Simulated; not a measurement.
# V2O2, HSE06: a self-consistent calculation at fixed positions

Program: an electronic-structure code (development build), plane waves with its own PAW datasets. The cell is a known structure type with other elements put in, at an estimated volume. It was generated, and needn't be a real material.

## Input

Lengths are in Å, energies in eV and positions fractional. Keys for the starting density, mixing and convergence are left out.

```yaml
crystal:
  lattice:
    - [2.334099, 1.705636, 0.0]
    - [2.334099, -1.705636, 0.0]
    - [0.847217, 0.0, -5.041129]
  atoms:
    - { symbol: V, position: [0.5, 0.0, 0.0], spin: 2.0 }
    - { symbol: V, position: [0.0, 0.5, 0.5], spin: 2.0 }
    - { symbol: O, position: [0.4184, 0.5816, 0.75] }
    - { symbol: O, position: [0.5816, 0.4184, 0.25] }
kpoints:
  mp_grid: { grid: [7, 7, 4], shift: [0, 0, 0] }
magnetization:
  spin_polarized: true
scf:
  occupations: { method: fermi_dirac }
hamiltonian:
  pseudopotentials: { kind: paw }
  xc: hse06
basis:
  ecutwfc: 420
```

## Result

- Free energy: -6958.7301 eV per cell, -1739.6825 eV per atom (its zero depends on the PAW datasets)
- Energy extrapolated to zero smearing: -6958.7161 eV per cell
- Valence electrons: 38
- k-points at the start of the run: 60
- Spin: collinear
- Total spin moment of the cell: about -0.1 μB

Electrons near each atom are the smooth valence density's integral over a sphere (radii in Å: V 1.40, O 0.95). The spheres may overlap, only waves up to 11 Å⁻¹ are summed, and the values aren't ionic charges. The spin moments are the program's own, from other spheres that don't overlap.

| Atom | Electrons | Spin moment, μB |
|---|---|---|
| V 1 | 12.97 | -1.82 |
| V 2 | 12.95 | 1.77 |
| O 3 | 5.91 | 0.00 |
| O 4 | 5.91 | 0.00 |

Long-wave Fourier components of the smooth valence density, as its integral over the cell times exp(-iG·r), in electrons:

| h k l | d, Å | Re | Im |
|---|---|---|---|
| 0 1 0 | 2.741 | -7.23 | 0.00 |
| 1 0 0 | 2.741 | -7.28 | 0.00 |
| 0 0 2 | 2.521 | 6.71 | 0.00 |
| 0 1 1 | 2.514 | 10.7 | 0.00 |
| 1 0 1 | 2.514 | -10.7 | 0.00 |
| 0 1 -1 | 2.314 | 17.1 | 0.00 |
| 1 0 -1 | 2.314 | -17.1 | 0.00 |
| 1 1 0 | 2.302 | -6.17 | 0.00 |
| 1 1 1 | 2.239 | -0.04 | 0.00 |
| 0 1 2 | 1.954 | 5.25 | 0.00 |
| 1 0 2 | 1.954 | 5.25 | 0.00 |
| 1 1 2 | 1.860 | -16.2 | 0.00 |
| 0 1 -2 | 1.770 | 4.51 | 0.00 |
| 1 0 -2 | 1.770 | 4.55 | 0.00 |

This state isn't known to be the ground state. A hybrid can settle in a wrong state on a partly filled d or f shell, so these values are doubtful.
